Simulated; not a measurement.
# NdO, r2SCAN: a self-consistent calculation at fixed positions

Program: an electronic-structure code (development build), plane waves with its own PAW datasets. The cell is a known structure type with other elements put in, at an estimated volume. It was generated, and needn't be a real material.

## Input

Lengths are in Å, energies in eV and positions fractional. Keys for the starting density, mixing and convergence are left out.

```yaml
crystal:
  lattice:
    - [0.0, 2.721759, 2.721759]
    - [2.721759, 0.0, 2.721759]
    - [2.721759, 2.721759, 0.0]
  atoms:
    - { symbol: Nd, position: [0.0, 0.0, 0.0] }
    - { symbol: O, position: [0.25, 0.25, 0.25] }
kpoints:
  mp_grid: { grid: [6, 6, 6], shift: [0.0, 0.0, 0.0] }
magnetization:
  spin_polarized: false
scf:
  occupations: { method: fermi_dirac }
  lower_state_search: standard
hamiltonian:
  pseudopotentials: { kind: paw }
  xc: r2scan
basis:
  ecutwfc: 500
```

## Result

- Free energy: -7914.4167 eV per cell, -3957.2084 eV per atom (its zero depends on the PAW datasets)
- Energy extrapolated to zero smearing: -7914.2765 eV per cell
- Valence electrons: 20
- k-points at the start of the run: 112 (the crystal's symmetry wasn't imposed)
- Spin: not polarised

Electrons near each atom are the smooth valence density's integral over a sphere (radii in Å: Nd 1.40, O 0.95). The spheres may overlap, only waves up to 11 Å⁻¹ are summed, and the values aren't ionic charges.

| Atom | Electrons |
|---|---|
| Nd 1 | 11.61 |
| O 2 | 5.71 |

Long-wave Fourier components of the smooth valence density, as the integral over the cell of the density times exp(-iG·r), in electrons:

| h k l | d, Å | Re | Im |
|---|---|---|---|
| 0 0 1 | 3.143 | 6.99 | -4.63 |
| 0 1 0 | 3.143 | 7.01 | -4.63 |
| 1 0 0 | 3.143 | 6.99 | -4.63 |
| 1 1 1 | 3.143 | 6.99 | 4.63 |
| 0 1 1 | 2.722 | 1.48 | 0.02 |
| 1 0 1 | 2.722 | 1.48 | -0.02 |
| 1 1 0 | 2.722 | 1.48 | 0.02 |
| 1 2 1 | 1.925 | 5.78 | -0.02 |
| 2 1 1 | 1.925 | 5.76 | 0.00 |
| 0 1 -1 | 1.925 | 5.78 | -0.02 |
| 1 0 -1 | 1.925 | 5.76 | 0.00 |
| 1 1 2 | 1.925 | 5.76 | 0.00 |
| 1 -1 0 | 1.925 | 5.78 | 0.02 |
| 0 1 2 | 1.641 | 1.62 | 2.17 |

This state isn't known to be the ground state. Spin polarisation was switched off, and a magnetic state may lie much lower.
